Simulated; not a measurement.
# HgCr2S4, B3LYP: a self-consistent calculation at fixed positions

Program: an electronic-structure code (development build), plane waves with its own PAW datasets. The cell is a known structure type with other elements put in, then strained and with its atoms displaced. It was generated, and needn't be a real material.

## Input

Lengths are in Å, energies in eV and positions fractional. Keys for the starting density, mixing and convergence are left out.

```yaml
crystal:
  lattice:
    - [-0.010474, 3.603487, -0.015397]
    - [5.966178, -0.018191, 0.076669]
    - [-2.957688, 1.835599, -5.747587]
  atoms:
    - { symbol: Hg, position: [0.491919, 0.506622, 0.997462] }
    - { symbol: Cr, position: [0.241476, 0.781408, 0.518357] }
    - { symbol: Cr, position: [0.766748, 0.235358, 0.481886] }
    - { symbol: S, position: [0.862848, 0.480656, 0.259354] }
    - { symbol: S, position: [0.136154, 0.523141, 0.74127] }
    - { symbol: S, position: [0.371225, 0.933718, 0.231363] }
    - { symbol: S, position: [0.609202, 0.051219, 0.764521] }
kpoints:
  mp_grid: { grid: [4, 2, 2], shift: [0, 0, 0] }
magnetization:
  spin_polarized: false
scf:
  occupations: { method: fermi_dirac }
hamiltonian:
  pseudopotentials: { kind: paw }
  xc: b3lyp
basis:
  ecutwfc: 420
```

## Result

The hybrid ran on the mesh above. Its free energy and density were then corrected to a 5×4×3 mesh, by adding the change that a BLYP run showed between the two meshes.

- Free energy: -24218.9829 eV per cell, -3459.8547 eV per atom (its zero depends on the PAW datasets)
- Valence electrons: 72
- k-points at the start of the run: 12
- Spin: not polarised

Electrons near each atom are the smooth valence density's integral over a sphere (radii in Å: Hg 1.40, Cr 1.40, S 1.32). The spheres may overlap, only waves up to 11 Å⁻¹ are summed, and the values aren't ionic charges.

| Atom | Electrons |
|---|---|
| Hg 1 | 19.02 |
| Cr 2 | 13.22 |
| Cr 3 | 13.15 |
| S 4 | 5.49 |
| S 5 | 5.52 |
| S 6 | 5.53 |
| S 7 | 5.44 |

Long-wave Fourier components of the smooth valence density, as its integral over the cell times exp(-iG·r), in electrons:

| h k l | d, Å | Re | Im |
|---|---|---|---|
| 0 0 1 | 5.701 | -6.67 | 0.30 |
| 0 1 -1 | 5.303 | -18.2 | 0.90 |
| 0 1 0 | 5.270 | -13.8 | 1.03 |
| 1 0 1 | 3.444 | -13.1 | -1.29 |
| 1 0 0 | 3.427 | -12.5 | -1.00 |
| 0 1 -2 | 3.216 | -14.7 | 0.89 |
| 0 1 1 | 3.195 | -15.8 | 0.76 |
| 1 -1 1 | 3.093 | 25.5 | 1.76 |
| 1 1 0 | 3.076 | 26.1 | -1.61 |
| 0 2 -1 | 2.983 | 25.7 | -3.38 |
| 0 0 2 | 2.851 | 20.0 | 0.24 |
| 1 -1 2 | 2.731 | 1.30 | 1.17 |
| 1 1 1 | 2.711 | -13.2 | 1.20 |
| 1 -1 0 | 2.706 | -12.8 | 0.50 |

This state isn't known to be the ground state.
